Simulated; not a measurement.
# Ta2Te6Mn2, PBE: a self-consistent calculation at fixed positions

Program: an electronic-structure code (development build), plane waves with its own PAW datasets. The cell is a known structure type with other elements put in, then strained and with its atoms displaced. It was generated, and needn't be a real material.

## Input

Lengths are in Å, energies in eV and positions fractional. Keys for the starting density, mixing and convergence are left out.

```yaml
crystal:
  lattice:
    - [7.410569, 0.058118, -0.067731]
    - [0.028443, 3.629229, 0.026813]
    - [-3.358569, 0.043967, 9.409758]
  atoms:
    - { symbol: Ta, position: [0.345231, 0.35506, 0.310621] }
    - { symbol: Ta, position: [0.669334, 0.848898, 0.699778] }
    - { symbol: Te, position: [0.935233, 0.382623, 0.175381] }
    - { symbol: Te, position: [0.071355, 0.859205, 0.822649] }
    - { symbol: Te, position: [0.481408, 0.864235, 0.158857] }
    - { symbol: Te, position: [0.516506, 0.341927, 0.83445] }
    - { symbol: Te, position: [0.719453, 0.378356, 0.500538] }
    - { symbol: Te, position: [0.279687, 0.861674, 0.506054] }
    - { symbol: Mn, position: [0.118383, 0.844882, 0.093155] }
    - { symbol: Mn, position: [0.891748, 0.368275, 0.911904] }
kpoints:
  mp_grid: { grid: [3, 5, 2], shift: [0.0, 0.5, 0.5] }
magnetization:
  spin_polarized: false
scf:
  occupations: { method: fermi_dirac }
  lower_state_search: "off"
hamiltonian:
  pseudopotentials: { kind: paw }
  xc: pbe
basis:
  ecutwfc: 420
```

## Result

- Free energy: -69543.7013 eV per cell, -6954.3701 eV per atom (its zero depends on the PAW datasets)
- Energy extrapolated to zero smearing: -69543.5979 eV per cell
- Valence electrons: 152
- k-points at the start of the run: 15
- Spin: not polarised

Electrons near each atom are the smooth valence density's integral over a sphere (radii in Å: Ta 1.40, Te 1.40, Mn 1.40). The spheres may overlap, only waves up to 11 Å⁻¹ are summed, and the values aren't ionic charges.

| Atom | Electrons |
|---|---|
| Ta 1 | 11.16 |
| Ta 2 | 11.21 |
| Te 3 | 14.23 |
| Te 4 | 14.22 |
| Te 5 | 14.22 |
| Te 6 | 14.23 |
| Te 7 | 14.23 |
| Te 8 | 14.19 |
| Mn 9 | 14.75 |
| Mn 10 | 14.73 |

Long-wave Fourier components of the smooth valence density, as its integral over the cell times exp(-iG·r), in electrons:

| h k l | d, Å | Re | Im |
|---|---|---|---|
| 0 0 1 | 9.378 | 15.1 | 0.92 |
| 1 0 0 | 6.955 | 1.44 | -0.85 |
| 1 0 -1 | 6.825 | 43.0 | -0.46 |
| 1 0 1 | 4.844 | 4.50 | -0.22 |
| 1 0 -2 | 4.714 | 8.42 | 0.01 |
| 0 0 2 | 4.689 | -5.18 | -1.08 |
| 2 0 -1 | 3.704 | 23.6 | 0.80 |
| 0 1 0 | 3.629 | -2.37 | 2.22 |
| 2 0 0 | 3.478 | 11.3 | 0.00 |
| 2 0 -2 | 3.413 | -18.3 | -0.45 |
| 0 1 1 | 3.401 | -1.26 | 3.79 |
| 1 0 2 | 3.384 | 6.01 | -0.62 |
| 0 1 -1 | 3.367 | 1.58 | -2.71 |
| 1 0 -3 | 3.310 | 5.53 | -0.78 |

This state isn't known to be the ground state.
